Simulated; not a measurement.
# Cs2Ni2Cl6, r2SCAN: a self-consistent calculation at fixed positions

Program: an electronic-structure code (development build), plane waves with its own PAW datasets. The cell is strained, with displaced atoms. It was generated, and needn't be a real material.

## Input

Lengths are in Å, energies in eV and positions fractional. Keys for the starting density, mixing and convergence are left out.

```yaml
crystal:
  lattice:
    - [7.384203, -0.084062, -0.070725]
    - [-3.764902, 6.091672, 0.072654]
    - [-0.058623, 0.035692, 5.750358]
  atoms:
    - { symbol: Cs, position: [0.316599, 0.654648, 0.748859] }
    - { symbol: Cs, position: [0.663429, 0.327676, 0.239458] }
    - { symbol: Ni, position: [0.008638, 0.005255, 0.98832] }
    - { symbol: Ni, position: [0.992532, 0.994874, 0.499206] }
    - { symbol: Cl, position: [0.156539, 0.304662, 0.26016] }
    - { symbol: Cl, position: [0.838585, 0.162307, 0.746436] }
    - { symbol: Cl, position: [0.693418, 0.841279, 0.245193] }
    - { symbol: Cl, position: [0.848761, 0.680659, 0.738193] }
    - { symbol: Cl, position: [0.142497, 0.833646, 0.265765] }
    - { symbol: Cl, position: [0.296113, 0.140228, 0.74271] }
kpoints:
  mp_grid: { grid: [3, 3, 3], shift: [0.0, 0.0, 0.0] }
magnetization:
  spin_polarized: false
scf:
  occupations: { method: methfessel_paxton, width: 0.1828 }
  lower_state_search: "off"
hamiltonian:
  pseudopotentials: { kind: paw }
  xc: r2scan
basis:
  ecutwfc: 500
```

## Result

- Free energy: -29576.7152 eV per cell, -2957.6715 eV per atom (its zero depends on the PAW datasets)
- Energy extrapolated to zero smearing: -29576.7110 eV per cell
- Valence electrons: 96
- k-points at the start of the run: 14
- Spin: not polarised

Electrons near each atom are the smooth valence density's integral over a sphere (radii in Å: Cs 1.40, Ni 1.38, Cl 1.28). The spheres may overlap, only waves up to 11 Å⁻¹ are summed, and the values aren't ionic charges.

| Atom | Electrons |
|---|---|
| Cs 1 | 6.69 |
| Cs 2 | 6.69 |
| Ni 3 | 17.34 |
| Ni 4 | 17.50 |
| Cl 5 | 6.26 |
| Cl 6 | 6.23 |
| Cl 7 | 6.24 |
| Cl 8 | 6.25 |
| Cl 9 | 6.25 |
| Cl 10 | 6.27 |

Long-wave Fourier components of the smooth valence density, as its integral over the cell times exp(-iG·r), in electrons:

| h k l | d, Å | Re | Im |
|---|---|---|---|
| 1 -1 0 | 6.367 | 34.9 | -0.98 |
| 1 0 0 | 6.237 | 36.9 | -0.32 |
| 0 1 0 | 6.048 | 34.8 | -0.10 |
| 0 0 1 | 5.749 | -1.27 | 1.13 |
| 1 -1 -1 | 4.317 | 0.88 | 0.07 |
| 1 0 -1 | 4.249 | -2.94 | -2.20 |
| 1 -1 1 | 4.219 | -1.52 | -0.31 |
| 1 0 1 | 4.206 | 1.03 | 0.96 |
| 0 1 1 | 4.192 | -1.28 | -0.66 |
| 0 1 -1 | 4.142 | 0.72 | -2.10 |
| 2 -1 0 | 3.691 | 29.1 | -1.33 |
| 1 -2 0 | 3.574 | 28.4 | -0.55 |
| 1 1 0 | 3.505 | 28.4 | 0.41 |
| 2 -2 0 | 3.184 | 14.0 | -0.23 |

This state isn't known to be the ground state.
